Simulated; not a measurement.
# Si4O8, a composed functional: a self-consistent calculation at fixed positions

Program: an electronic-structure code (development build), plane waves with its own PAW datasets. The cell matches entry 1010938 of the Crystallography Open Database, at 0.970 times its volume per atom.

## Input

Lengths are in Å, energies in eV and positions fractional. Keys for the starting density, mixing and convergence are left out.

```yaml
crystal:
  lattice:
    - [4.91304104, 0.0, 0.0]
    - [0.0, 4.91304104, 0.0]
    - [0.0, 0.0, 6.84896132]
  atoms:
    - { symbol: Si, position: [0.3, 0.3, 0.0] }
    - { symbol: Si, position: [0.2, 0.8, 0.25] }
    - { symbol: Si, position: [0.7, 0.7, 0.5] }
    - { symbol: Si, position: [0.8, 0.2, 0.75] }
    - { symbol: O, position: [0.245, 0.1, 0.175] }
    - { symbol: O, position: [0.4, 0.745, 0.425] }
    - { symbol: O, position: [0.755, 0.9, 0.675] }
    - { symbol: O, position: [0.6, 0.255, 0.925] }
    - { symbol: O, position: [0.745, 0.4, 0.575] }
    - { symbol: O, position: [0.9, 0.755, 0.325] }
    - { symbol: O, position: [0.255, 0.6, 0.075] }
    - { symbol: O, position: [0.1, 0.245, 0.825] }
kpoints:
  mp_grid: { grid: [4, 4, 3], shift: [0.0, 0.0, 0.0] }
magnetization:
  spin_polarized: false
scf:
  occupations: { method: fermi_dirac }
  lower_state_search: "off"
hamiltonian:
  pseudopotentials: { kind: paw }
  xc: { exchange: r2scan, correlation: pbe }
basis:
  ecutwfc: 500
```

## Result

- Free energy: -7120.7551 eV per cell, -593.3963 eV per atom (its zero depends on the PAW datasets)
- Energy extrapolated to zero smearing: -7120.7551 eV per cell
- Valence electrons: 64
- k-points at the start of the run: 12
- Spin: not polarised

Electrons near each atom are the smooth valence density's integral over a sphere (radii in Å: Si 1.40, O 0.95). The spheres may overlap, only waves up to 11 Å⁻¹ are summed, and the values aren't ionic charges.

| Atom | Electrons |
|---|---|
| Si 1 | 8.15 |
| Si 2 | 8.15 |
| Si 3 | 8.15 |
| Si 4 | 8.15 |
| O 5 | 6.11 |
| O 6 | 6.11 |
| O 7 | 6.11 |
| O 8 | 6.11 |
| O 9 | 6.11 |
| O 10 | 6.11 |
| O 11 | 6.11 |
| O 12 | 6.11 |

Long-wave Fourier components of the smooth valence density, as its integral over the cell times exp(-iG·r), in electrons:

| h k l | d, Å | Re | Im |
|---|---|---|---|
| 0 1 1 | 3.992 | 14.4 | -14.4 |
| 0 1 -1 | 3.992 | -14.4 | -14.4 |
| 1 0 1 | 3.992 | -14.4 | -14.4 |
| 1 0 -1 | 3.992 | 14.4 | -14.4 |
| 1 1 0 | 3.474 | 1.41 | 0.00 |
| 1 -1 0 | 3.474 | 1.41 | 0.00 |
| 1 1 1 | 3.098 | 0.00 | 7.18 |
| 1 1 -1 | 3.098 | 0.00 | 7.18 |
| 1 -1 1 | 3.098 | -7.18 | 0.00 |
| 1 -1 -1 | 3.098 | 7.18 | 0.00 |
| 0 1 2 | 2.809 | -9.62 | 0.00 |
| 0 1 -2 | 2.809 | -9.62 | 0.00 |
| 1 0 2 | 2.809 | -9.62 | 0.00 |
| 1 0 -2 | 2.809 | -9.62 | 0.00 |

This state isn't known to be the ground state.
